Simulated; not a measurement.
# O5FBa2YRu, PBE: a self-consistent calculation at fixed positions

Program: an electronic-structure code (development build), plane waves with its own PAW datasets. The cell is a crystal's, with a point defect. It was generated, and needn't be a real material.

## Input

Lengths are in Å, energies in eV and positions fractional. Keys for the starting density, mixing and convergence are left out.

```yaml
crystal:
  lattice:
    - [0.130486, 3.964768, 4.061819]
    - [4.091367, 0.133438, 4.058867]
    - [4.290407, 4.160856, -0.065603]
  atoms:
    - { symbol: O, position: [0.725014, 0.265113, 0.25195] }
    - { symbol: O, position: [0.279304, 0.706056, 0.268375] }
    - { symbol: O, position: [0.244957, 0.728728, 0.724156] }
    - { symbol: O, position: [0.764476, 0.264982, 0.73907] }
    - { symbol: F, position: [0.261208, 0.286328, 0.744393] }
    - { symbol: O, position: [0.786537, 0.707932, 0.247198] }
    - { symbol: Ba, position: [0.210435, 0.221787, 0.297098] }
    - { symbol: Ba, position: [0.74685, 0.75434, 0.714387] }
    - { symbol: "Y", position: [0.989578, 0.998872, 0.01893] }
    - { symbol: Ru, position: [0.485777, 0.499701, 0.504674] }
kpoints:
  mp_grid: { grid: [4, 4, 4], shift: [0.5, 0.0, 0.0] }
magnetization:
  spin_polarized: false
scf:
  occupations: { method: fermi_dirac, width: 0.0455 }
  lower_state_search: "off"
hamiltonian:
  pseudopotentials: { kind: paw }
  xc: pbe
total_charge: -1
basis:
  ecutwfc: 420
```

## Result

- Free energy: -25265.8429 eV per cell, -2526.5843 eV per atom (its zero depends on the PAW datasets)
- Energy extrapolated to zero smearing: -25265.8202 eV per cell
- Valence electrons: 85
- k-points at the start of the run: 32
- Spin: not polarised

Electrons near each atom are the smooth valence density's integral over a sphere (radii in Å: O 0.95, F 0.96, Ba 1.40, Y 1.40, Ru 1.40). The spheres may overlap, only waves up to 11 Å⁻¹ are summed, and the values aren't ionic charges.

| Atom | Electrons |
|---|---|
| O 1 | 5.77 |
| O 2 | 5.86 |
| O 3 | 5.79 |
| O 4 | 5.78 |
| F 5 | 6.89 |
| O 6 | 5.76 |
| Ba 7 | 7.53 |
| Ba 8 | 7.49 |
| Y 9 | 9.73 |
| Ru 10 | 16.72 |

Long-wave Fourier components of the smooth valence density, as its integral over the cell times exp(-iG·r), in electrons:

| h k l | d, Å | Re | Im |
|---|---|---|---|
| 0 0 1 | 4.877 | -10.3 | 0.28 |
| 1 1 1 | 4.774 | -7.26 | -1.88 |
| 1 0 0 | 4.571 | -3.79 | -1.30 |
| 0 1 0 | 4.568 | -9.69 | -0.96 |
| 0 1 1 | 4.115 | 19.5 | -1.53 |
| 1 1 0 | 4.092 | 18.5 | 1.75 |
| 1 0 1 | 3.986 | 19.6 | 1.40 |
| 1 1 2 | 2.986 | 13.5 | -2.08 |
| 1 0 -1 | 2.925 | 10.9 | 3.58 |
| 1 2 1 | 2.879 | 11.7 | 1.47 |
| 0 1 -1 | 2.876 | 11.1 | 0.47 |
| 2 1 1 | 2.835 | 10.4 | 10.1 |
| 1 -1 0 | 2.754 | 11.7 | 1.43 |
| 0 1 2 | 2.546 | 2.14 | 0.94 |

This state isn't known to be the ground state.
